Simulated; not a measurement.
# Hg2Si2Sm2, a composed functional +U: a self-consistent calculation at fixed positions

Program: an electronic-structure code (development build), plane waves with its own PAW datasets. The cell is a known structure type with other elements put in, at an estimated volume. It was generated, and needn't be a real material.

## Input

Lengths are in Å, energies in eV and positions fractional. Keys for the starting density, mixing and convergence are left out.

```yaml
crystal:
  lattice:
    - [4.522669, 0.0, 0.0]
    - [-2.261335, 3.916751, 0.0]
    - [0.0, 0.0, 8.287778]
  atoms:
    - { symbol: Hg, position: [0.3333, 0.6667, 0.25] }
    - { symbol: Hg, position: [0.6666, 0.3333, 0.75] }
    - { symbol: Si, position: [0.3333, 0.6667, 0.75] }
    - { symbol: Si, position: [0.6666, 0.3333, 0.25] }
    - { symbol: Sm, position: [0.0, 0.0, 0.0] }
    - { symbol: Sm, position: [0.0, 0.0, 0.5] }
kpoints:
  mp_grid: { grid: [5, 5, 2], shift: [0.0, 0.0, 0.5] }
magnetization:
  spin_polarized: false
scf:
  occupations: { method: methfessel_paxton, width: 0.0769 }
hamiltonian:
  pseudopotentials: { kind: paw }
  xc: { exchange: r2scan, correlation: pbesol }
  hubbard:
    projectors: all-electron-ortho-atomic
    sites: [{ species: Sm, l: f, u_eff: 4.11 }]
basis:
  ecutwfc: 500
```

## Result

- Free energy: -45496.9823 eV per cell, -7582.8304 eV per atom (its zero depends on the PAW datasets)
- Energy extrapolated to zero smearing: -45496.9813 eV per cell
- Valence electrons: 80
- k-points at the start of the run: 9
- Spin: not polarised

Electrons near each atom are the smooth valence density's integral over a sphere (radii in Å: Hg 1.40, Si 1.40, Sm 1.40). The spheres may overlap, only waves up to 11 Å⁻¹ are summed, and the values aren't ionic charges.

| Atom | Electrons |
|---|---|
| Hg 1 | 18.77 |
| Hg 2 | 18.77 |
| Si 3 | 3.33 |
| Si 4 | 3.33 |
| Sm 5 | 13.75 |
| Sm 6 | 13.75 |

Eigenvalues of the Hubbard occupation matrices (for one spin):

- Sm 5 4f: 0.00 0.00 0.00 0.00 0.97 0.98 0.98
- Sm 6 4f: 0.00 0.00 0.00 0.00 0.97 0.98 0.98

Long-wave Fourier components of the smooth valence density, as its integral over the cell times exp(-iG·r), in electrons:

| h k l | d, Å | Re | Im |
|---|---|---|---|
| 0 0 2 | 4.144 | -12.5 | 0.00 |
| 0 1 0 | 3.917 | 4.64 | 0.00 |
| 1 0 0 | 3.917 | 4.63 | -0.01 |
| 1 -1 0 | 3.917 | 4.63 | -0.01 |
| 0 1 1 | 3.541 | 21.6 | 0.00 |
| 0 1 -1 | 3.541 | -21.6 | 0.00 |
| 1 0 1 | 3.541 | -21.5 | -0.01 |
| 1 0 -1 | 3.541 | 21.5 | 0.01 |
| 1 -1 1 | 3.541 | 21.5 | 0.01 |
| 1 -1 -1 | 3.541 | -21.5 | -0.01 |
| 0 1 2 | 2.846 | 29.5 | 0.00 |
| 0 1 -2 | 2.846 | 29.5 | 0.00 |
| 1 0 2 | 2.846 | 29.5 | 0.00 |
| 1 0 -2 | 2.846 | 29.5 | 0.00 |

This state isn't known to be the ground state.
